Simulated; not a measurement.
# Al4Cl2, RPBE: a self-consistent calculation at fixed positions

Program: an electronic-structure code (development build), plane waves with its own PAW datasets. The cell is a known structure type with other elements put in, at an estimated volume, with no exact symmetry. It was generated, and needn't be a real material.

## Input

Lengths are in Å, energies in eV and positions fractional. Keys for the starting density, mixing and convergence are left out.

```yaml
crystal:
  lattice:
    - [4.89183021, 0.0577451, -0.00506948]
    - [0.0577451, 4.87160577, -0.0731525]
    - [-0.00506948, -0.0731525, 4.9902707]
  atoms:
    - { symbol: Al, position: [0.195727, 0.298257, 0.268241] }
    - { symbol: Al, position: [0.761416, 0.749629, 0.274857] }
    - { symbol: Al, position: [0.256455, 0.736697, 0.781125] }
    - { symbol: Al, position: [0.752391, 0.2391, 0.745154] }
    - { symbol: Cl, position: [0.989048, 0.995097, 0.000568] }
    - { symbol: Cl, position: [0.505411, 0.49616, 0.504865] }
kpoints:
  mp_grid: { grid: [4, 4, 4], shift: [0.0, 0.0, 0.0] }
magnetization:
  spin_polarized: false
scf:
  occupations: { method: tetrahedron }
  lower_state_search: "off"
hamiltonian:
  pseudopotentials: { kind: paw }
  xc: rpbe
basis:
  ecutwfc: 420
```

## Result

- Free energy: -4321.1320 eV per cell, -720.1887 eV per atom (its zero depends on the PAW datasets)
- Valence electrons: 26
- k-points at the start of the run: 36
- Spin: not polarised

Electrons near each atom are the smooth valence density's integral over a sphere (radii in Å: Al 1.40, Cl 1.28). The spheres may overlap, only waves up to 11 Å⁻¹ are summed, and the values aren't ionic charges.

| Atom | Electrons |
|---|---|
| Al 1 | 2.20 |
| Al 2 | 2.27 |
| Al 3 | 2.34 |
| Al 4 | 2.37 |
| Cl 5 | 6.71 |
| Cl 6 | 6.71 |

Long-wave Fourier components of the smooth valence density, as its integral over the cell times exp(-iG·r), in electrons:

| h k l | d, Å | Re | Im |
|---|---|---|---|
| 0 0 1 | 4.989 | -0.17 | 0.16 |
| 1 0 0 | 4.891 | 0.61 | 0.65 |
| 0 1 0 | 4.869 | -0.52 | 0.12 |
| 0 1 -1 | 3.537 | 8.05 | 0.26 |
| 1 0 -1 | 3.495 | 7.94 | 0.39 |
| 1 1 0 | 3.492 | 7.97 | 0.47 |
| 1 0 1 | 3.490 | 7.99 | -0.63 |
| 0 1 1 | 3.434 | 7.98 | 0.52 |
| 1 -1 0 | 3.411 | 7.65 | 0.52 |
| 1 1 -1 | 2.891 | 0.17 | -1.15 |
| 1 -1 1 | 2.842 | -0.03 | -0.81 |
| 1 1 1 | 2.831 | 0.13 | 1.64 |
| 1 -1 -1 | 2.790 | -0.21 | 1.23 |
| 0 0 2 | 2.494 | 4.93 | -0.07 |

This state isn't known to be the ground state.
